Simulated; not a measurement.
# Yb3Pd3Tl3, PBE: a self-consistent calculation at fixed positions

Program: an electronic-structure code (development build), plane waves with its own PAW datasets. The cell is strained, with displaced atoms. It was generated, and needn't be a real material.

## Input

Lengths are in Å, energies in eV and positions fractional. Keys for the starting density, mixing and convergence are left out.

```yaml
crystal:
  lattice:
    - [3.854482, 6.642282, 0.112649]
    - [-3.614066, 6.503478, 0.096079]
    - [0.00837, 0.060871, 4.045992]
  atoms:
    - { symbol: Yb, position: [0.556213, 0.419519, 0.544718] }
    - { symbol: Yb, position: [0.400478, 0.012184, 0.495868] }
    - { symbol: Yb, position: [0.990174, 0.604614, 0.542904] }
    - { symbol: Pd, position: [0.995933, 0.00456, 0.489656] }
    - { symbol: Pd, position: [0.34127, 0.343731, 0.987874] }
    - { symbol: Pd, position: [0.673121, 0.650914, 0.971508] }
    - { symbol: Tl, position: [0.255318, 0.756146, 0.039945] }
    - { symbol: Tl, position: [0.756035, 0.001683, 0.023067] }
    - { symbol: Tl, position: [0.987398, 0.268528, 0.948239] }
kpoints:
  mp_grid: { grid: [3, 3, 5], shift: [0.5, 0.5, 0.5] }
magnetization:
  spin_polarized: false
scf:
  occupations: { method: fermi_dirac }
  lower_state_search: "off"
hamiltonian:
  pseudopotentials: { kind: paw }
  xc: pbe
basis:
  ecutwfc: 420
```

## Result

- Free energy: -96640.4557 eV per cell, -10737.8284 eV per atom (its zero depends on the PAW datasets)
- Energy extrapolated to zero smearing: -96640.2613 eV per cell
- Valence electrons: 165
- k-points at the start of the run: 23
- Spin: not polarised

Electrons near each atom are the smooth valence density's integral over a sphere (radii in Å: Yb 1.40, Pd 1.40, Tl 1.40). The spheres may overlap, only waves up to 11 Å⁻¹ are summed, and the values aren't ionic charges.

| Atom | Electrons |
|---|---|
| Yb 1 | 22.11 |
| Yb 2 | 22.01 |
| Yb 3 | 22.07 |
| Pd 4 | 17.46 |
| Pd 5 | 17.39 |
| Pd 6 | 17.36 |
| Tl 7 | 11.49 |
| Tl 8 | 11.46 |
| Tl 9 | 11.48 |

Long-wave Fourier components of the smooth valence density, as its integral over the cell times exp(-iG·r), in electrons:

| h k l | d, Å | Re | Im |
|---|---|---|---|
| 1 0 0 | 6.595 | -5.26 | -1.81 |
| 1 1 0 | 6.567 | -1.25 | 3.70 |
| 0 1 0 | 6.390 | -6.54 | 0.26 |
| 0 0 1 | 4.045 | -15.6 | 11.9 |
| 2 1 0 | 3.839 | 4.71 | 12.1 |
| 1 -1 0 | 3.732 | 14.7 | -22.1 |
| 1 2 0 | 3.717 | 8.03 | -19.6 |
| 1 1 1 | 3.492 | -2.49 | -5.77 |
| 1 0 1 | 3.477 | -9.51 | 4.89 |
| 0 1 1 | 3.436 | -6.56 | -13.5 |
| 1 0 -1 | 3.420 | -0.52 | 3.72 |
| 0 1 -1 | 3.399 | -12.2 | 12.0 |
| 1 1 -1 | 3.397 | -4.56 | 0.39 |
| 2 0 0 | 3.297 | 28.4 | 11.4 |

This state isn't known to be the ground state.
